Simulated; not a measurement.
# Pb2CdI3, a composed functional: a self-consistent calculation at fixed positions

Program: an electronic-structure code (development build), plane waves with its own PAW datasets. The cell is a crystal's, with a point defect. It was generated, and needn't be a real material.

## Input

Lengths are in Å, energies in eV and positions fractional. Keys for the starting density, mixing and convergence are left out.

```yaml
crystal:
  lattice:
    - [4.414259, -0.029187, -0.047762]
    - [-2.232406, 3.908098, 0.00357]
    - [-0.146293, -0.071835, 13.870852]
  atoms:
    - { symbol: Pb, position: [0.334972, 0.672364, 0.000502] }
    - { symbol: Pb, position: [0.660838, 0.329705, 0.497306] }
    - { symbol: Cd, position: [0.331955, 0.663897, 0.369239] }
    - { symbol: I, position: [0.674926, 0.321815, 0.860611] }
    - { symbol: I, position: [0.00731, 0.016146, 0.633559] }
    - { symbol: I, position: [0.998563, 0.018466, 0.13585] }
kpoints:
  mp_grid: { grid: [5, 5, 2], shift: [0.0, 0.0, 0.0] }
magnetization:
  spin_polarized: false
scf:
  occupations: { method: cold, width: 0.079 }
  lower_state_search: "off"
hamiltonian:
  pseudopotentials: { kind: paw }
  xc: { exchange: r2scan, correlation: pbe }
basis:
  ecutwfc: 500
```

## Result

- Free energy: -54690.3845 eV per cell, -9115.0641 eV per atom (its zero depends on the PAW datasets)
- Energy extrapolated to zero smearing: -54690.3854 eV per cell
- Valence electrons: 99
- k-points at the start of the run: 26
- Spin: not polarised

Electrons near each atom are the smooth valence density's integral over a sphere (radii in Å: Pb 1.40, Cd 1.40, I 1.40). The spheres may overlap, only waves up to 11 Å⁻¹ are summed, and the values aren't ionic charges.

| Atom | Electrons |
|---|---|
| Pb 1 | 11.82 |
| Pb 2 | 11.88 |
| Cd 3 | 18.61 |
| I 4 | 15.08 |
| I 5 | 15.09 |
| I 6 | 15.10 |

Long-wave Fourier components of the smooth valence density, as its integral over the cell times exp(-iG·r), in electrons:

| h k l | d, Å | Re | Im |
|---|---|---|---|
| 0 0 1 | 13.868 | -2.97 | -2.02 |
| 0 0 2 | 6.934 | 16.4 | 3.42 |
| 0 0 3 | 4.623 | 0.97 | -4.09 |
| 0 1 0 | 3.893 | 2.25 | -0.38 |
| 1 -1 0 | 3.861 | 0.02 | 5.72 |
| 1 0 0 | 3.818 | 1.64 | -3.12 |
| 0 1 -1 | 3.759 | -15.6 | -1.72 |
| 0 1 1 | 3.738 | 19.4 | 1.67 |
| 1 -1 -1 | 3.733 | -17.5 | 0.95 |
| 1 -1 1 | 3.707 | 17.4 | 0.91 |
| 1 0 -1 | 3.703 | 18.8 | -0.36 |
| 1 0 1 | 3.659 | -15.3 | 2.25 |
| 0 0 4 | 3.467 | -30.3 | -0.06 |
| 0 1 -2 | 3.410 | -4.64 | 35.7 |

This state isn't known to be the ground state.
